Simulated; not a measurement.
# Tl2Bi4In2ErNiSb, PBE +U: a self-consistent calculation at fixed positions

Program: an electronic-structure code (development build), plane waves with its own PAW datasets. The cell is a stack of two films. It was generated, and needn't be a real material.

## Input

Lengths are in Å, energies in eV and positions fractional. Keys for the starting density, mixing and convergence are left out.

```yaml
crystal:
  lattice:
    - [4.209621, -0.014722, -0.022818]
    - [2.11756, -3.697072, -0.029334]
    - [-0.10181, 0.09235, 19.053171]
  atoms:
    - { symbol: Tl, position: [0.868385, 0.104562, 0.326412] }
    - { symbol: Bi, position: [0.564103, 0.751228, 0.190893] }
    - { symbol: Bi, position: [0.5314, 0.787037, 0.451823] }
    - { symbol: Bi, position: [0.88042, 0.128681, 0.074643] }
    - { symbol: Bi, position: [0.924278, 0.059724, 0.578641] }
    - { symbol: Tl, position: [0.518619, 0.774431, 0.709955] }
    - { symbol: In, position: [0.226729, 0.449324, 0.12559] }
    - { symbol: In, position: [0.18212, 0.420342, 0.50984] }
    - { symbol: Er, position: [0.347932, 0.779527, 0.868284], spin: -3.0 }
    - { symbol: Ni, position: [0.957524, 0.407134, 0.811093], spin: 2.0 }
    - { symbol: Sb, position: [0.998718, 0.363912, 0.962435] }
kpoints:
  mp_grid: { grid: [5, 5, 1], shift: [0.5, 0.0, 0.0] }
magnetization:
  spin_polarized: true
scf:
  occupations: { method: cold, width: 0.0258 }
hamiltonian:
  pseudopotentials: { kind: paw }
  xc: pbe
  hubbard:
    projectors: atomic
    sites:
      - { species: Er, l: f, u_eff: 4.66 }
      - { species: Ni, l: d, u_eff: 3.82 }
basis:
  ecutwfc: 420
```

## Result

- Free energy: -108071.0865 eV per cell, -9824.6442 eV per atom (its zero depends on the PAW datasets)
- Energy extrapolated to zero smearing: -108071.0867 eV per cell
- Valence electrons: 167
- k-points at the start of the run: 13
- Spin: collinear
- Total spin moment of the cell: about -3.0 μB

Electrons near each atom are the smooth valence density's integral over a sphere (radii in Å: Tl 1.40, Bi 1.40, In 1.40, Er 1.40, Ni 1.38, Sb 1.40). The spheres may overlap, only waves up to 11 Å⁻¹ are summed, and the values aren't ionic charges. The spin moments are the program's own, from other spheres that don't overlap.

| Atom | Electrons | Spin moment, μB |
|---|---|---|
| Tl 1 | 11.20 | 0.00 |
| Bi 2 | 13.07 | 0.00 |
| Bi 3 | 13.09 | 0.00 |
| Bi 4 | 13.27 | 0.00 |
| Bi 5 | 13.00 | 0.00 |
| Tl 6 | 11.26 | 0.00 |
| In 7 | 12.05 | 0.00 |
| In 8 | 11.97 | 0.00 |
| Er 9 | 19.97 | -2.94 |
| Ni 10 | 17.67 | 0.00 |
| Sb 11 | 13.38 | 0.00 |

Long-wave Fourier components of the smooth valence density, as its integral over the cell times exp(-iG·r), in electrons:

| h k l | d, Å | Re | Im |
|---|---|---|---|
| 0 0 1 | 19.052 | 14.4 | 11.0 |
| 0 0 2 | 9.526 | 9.74 | 5.41 |
| 0 0 3 | 6.351 | -39.7 | -3.03 |
| 0 0 4 | 4.763 | -11.5 | -11.9 |
| 0 0 5 | 3.810 | -9.75 | 1.16 |
| 0 1 0 | 3.689 | -6.76 | 4.44 |
| 1 1 0 | 3.667 | 0.82 | -41.1 |
| 1 0 0 | 3.646 | 14.9 | -2.36 |
| 0 1 -1 | 3.629 | -8.62 | 3.73 |
| 0 1 1 | 3.616 | -20.7 | -15.3 |
| 1 1 -1 | 3.611 | -22.5 | -9.71 |
| 1 1 1 | 3.592 | 24.3 | -18.7 |
| 1 0 -1 | 3.583 | 0.65 | -14.0 |
| 1 0 1 | 3.578 | 19.6 | 0.17 |

This state isn't known to be the ground state. An open f shell has many self-consistent states, and a run often ends in a higher one.
